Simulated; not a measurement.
# I13Au4, LDA: a self-consistent calculation at fixed positions

Program: an electronic-structure code (development build), plane waves with its own PAW datasets. The system is an isolated atom, molecule or cluster in a periodic box.

## Input

Lengths are in Å, energies in eV and positions fractional. Keys for the starting density, mixing and convergence are left out.

```yaml
crystal:
  lattice:
    - [18.456127, 0.0, 0.0]
    - [0.0, 18.456127, 0.0]
    - [0.0, 0.0, 18.456127]
  atoms:
    - { symbol: I, position: [0.5, 0.323185798, 0.323185798] }
    - { symbol: I, position: [0.676814202, 0.5, 0.323185798] }
    - { symbol: I, position: [0.676814202, 0.323185798, 0.5] }
    - { symbol: I, position: [0.323185798, 0.5, 0.323185798] }
    - { symbol: I, position: [0.5, 0.676814202, 0.323185798] }
    - { symbol: I, position: [0.323185798, 0.323185798, 0.5] }
    - { symbol: Au, position: [0.411592899, 0.411592899, 0.411592899] }
    - { symbol: I, position: [0.5, 0.5, 0.5] }
    - { symbol: Au, position: [0.588407101, 0.588407101, 0.411592899] }
    - { symbol: I, position: [0.676814202, 0.676814202, 0.5] }
    - { symbol: I, position: [0.5, 0.323185798, 0.676814202] }
    - { symbol: Au, position: [0.588407101, 0.411592899, 0.588407101] }
    - { symbol: I, position: [0.676814202, 0.5, 0.676814202] }
    - { symbol: I, position: [0.323185798, 0.676814202, 0.5] }
    - { symbol: I, position: [0.323185798, 0.5, 0.676814202] }
    - { symbol: Au, position: [0.411592899, 0.588407101, 0.588407101] }
    - { symbol: I, position: [0.5, 0.676814202, 0.676814202] }
kpoints:
  mp_grid: { grid: [1, 1, 1], shift: [0.0, 0.0, 0.0] }
magnetization:
  spin_polarized: false
scf:
  occupations: { method: fermi_dirac, width: 0.013 }
  lower_state_search: "off"
hamiltonian:
  pseudopotentials: { kind: paw }
  xc: lda
total_charge: -1
basis:
  ecutwfc: 420
```

## Result

- Free energy: -147078.8823 eV per cell, -8651.6990 eV per atom (its zero depends on the PAW datasets)
- Energy extrapolated to zero smearing: -147078.8486 eV per cell
- Valence electrons: 298
- k-points at the start of the run: 1
- Spin: not polarised

Electrons near each atom are the smooth valence density's integral over a sphere (radii in Å: I 1.40, Au 1.40). The spheres may overlap, only waves up to 11 Å⁻¹ are summed, and the values aren't ionic charges.

| Atom | Electrons |
|---|---|
| I 1 | 14.97 |
| I 2 | 14.97 |
| I 3 | 14.97 |
| I 4 | 14.97 |
| I 5 | 14.97 |
| I 6 | 14.97 |
| Au 7 | 17.64 |
| I 8 | 14.96 |
| Au 9 | 17.64 |
| I 10 | 14.97 |
| I 11 | 14.97 |
| Au 12 | 17.64 |
| I 13 | 14.97 |
| I 14 | 14.97 |
| I 15 | 14.97 |
| Au 16 | 17.64 |
| I 17 | 14.97 |

Long-wave Fourier components of the smooth valence density, as its integral over the cell times exp(-iG·r), in electrons:

| h k l | d, Å | Re | Im |
|---|---|---|---|
| 0 0 1 | 18.456 | -207 | 0.00 |
| 0 1 0 | 18.456 | -207 | 0.00 |
| 1 0 0 | 18.456 | -207 | 0.00 |
| 0 1 1 | 13.050 | 141 | 0.00 |
| 0 1 -1 | 13.050 | 141 | 0.00 |
| 1 0 1 | 13.050 | 141 | 0.00 |
| 1 0 -1 | 13.050 | 141 | 0.00 |
| 1 1 0 | 13.050 | 141 | 0.00 |
| 1 -1 0 | 13.050 | 141 | 0.00 |
| 1 1 1 | 10.656 | -98.9 | 10.8 |
| 1 1 -1 | 10.656 | -98.9 | -10.8 |
| 1 -1 1 | 10.656 | -98.9 | -10.8 |
| 1 -1 -1 | 10.656 | -98.9 | 10.8 |
| 0 0 2 | 9.228 | 34.0 | 0.00 |

This state isn't known to be the ground state.
